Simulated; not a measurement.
# B2Os3Lu, r2SCAN: a self-consistent calculation at fixed positions

Program: an electronic-structure code (development build), plane waves with its own PAW datasets. The cell is a slab in vacuum. It was generated, and needn't be a real material.

## Input

Lengths are in Å, energies in eV and positions fractional. Keys for the starting density, mixing and convergence are left out.

```yaml
crystal:
  lattice:
    - [5.414784, 0.0, 0.0]
    - [2.731636, 5.613074, 0.0]
    - [0.0, 0.0, 12.409679]
  atoms:
    - { symbol: B, position: [0.736618, 0.516278, 0.100925] }
    - { symbol: B, position: [0.355666, 0.294282, 0.03788] }
    - { symbol: Os, position: [0.128401, 0.262803, 0.177584] }
    - { symbol: Os, position: [0.550746, 0.894582, 0.069983] }
    - { symbol: Os, position: [0.632818, 0.242816, 0.181372] }
    - { symbol: Lu, position: [0.149116, 0.746347, 0.172533] }
kpoints:
  mp_grid: { grid: [4, 3, 1], shift: [0.0, 0.5, 0.0] }
magnetization:
  spin_polarized: false
scf:
  occupations: { method: fermi_dirac }
  lower_state_search: "off"
hamiltonian:
  pseudopotentials: { kind: paw }
  xc: r2scan
basis:
  ecutwfc: 500
```

## Result

- Free energy: -49239.8337 eV per cell, -8206.6389 eV per atom (its zero depends on the PAW datasets)
- Energy extrapolated to zero smearing: -49239.7239 eV per cell
- Valence electrons: 79
- k-points at the start of the run: 7
- Spin: not polarised

Electrons near each atom are the smooth valence density's integral over a sphere (radii in Å: B 1.15, Os 1.40, Lu 1.40). The spheres may overlap, only waves up to 11 Å⁻¹ are summed, and the values aren't ionic charges.

| Atom | Electrons |
|---|---|
| B 1 | 2.65 |
| B 2 | 2.51 |
| Os 3 | 14.76 |
| Os 4 | 14.69 |
| Os 5 | 14.72 |
| Lu 6 | 22.66 |

Long-wave Fourier components of the smooth valence density, as its integral over the cell times exp(-iG·r), in electrons:

| h k l | d, Å | Re | Im |
|---|---|---|---|
| 0 0 1 | 12.410 | 43.6 | -58.2 |
| 0 0 2 | 6.205 | -18.3 | -54.2 |
| 0 1 0 | 5.613 | 6.63 | 1.00 |
| 0 1 1 | 5.114 | 4.83 | 2.10 |
| 0 1 -1 | 5.114 | 8.04 | 6.20 |
| 1 1 0 | 4.885 | 2.43 | 8.94 |
| 1 0 0 | 4.869 | -0.99 | -12.1 |
| 1 1 1 | 4.546 | 4.79 | -6.13 |
| 1 1 -1 | 4.546 | -13.8 | 10.6 |
| 1 0 1 | 4.532 | -17.7 | -9.66 |
| 1 0 -1 | 4.532 | 5.85 | 1.10 |
| 0 1 2 | 4.163 | 8.86 | 2.16 |
| 0 1 -2 | 4.163 | 1.90 | 10.9 |
| 0 0 3 | 4.137 | -39.1 | -6.92 |

This state isn't known to be the ground state.
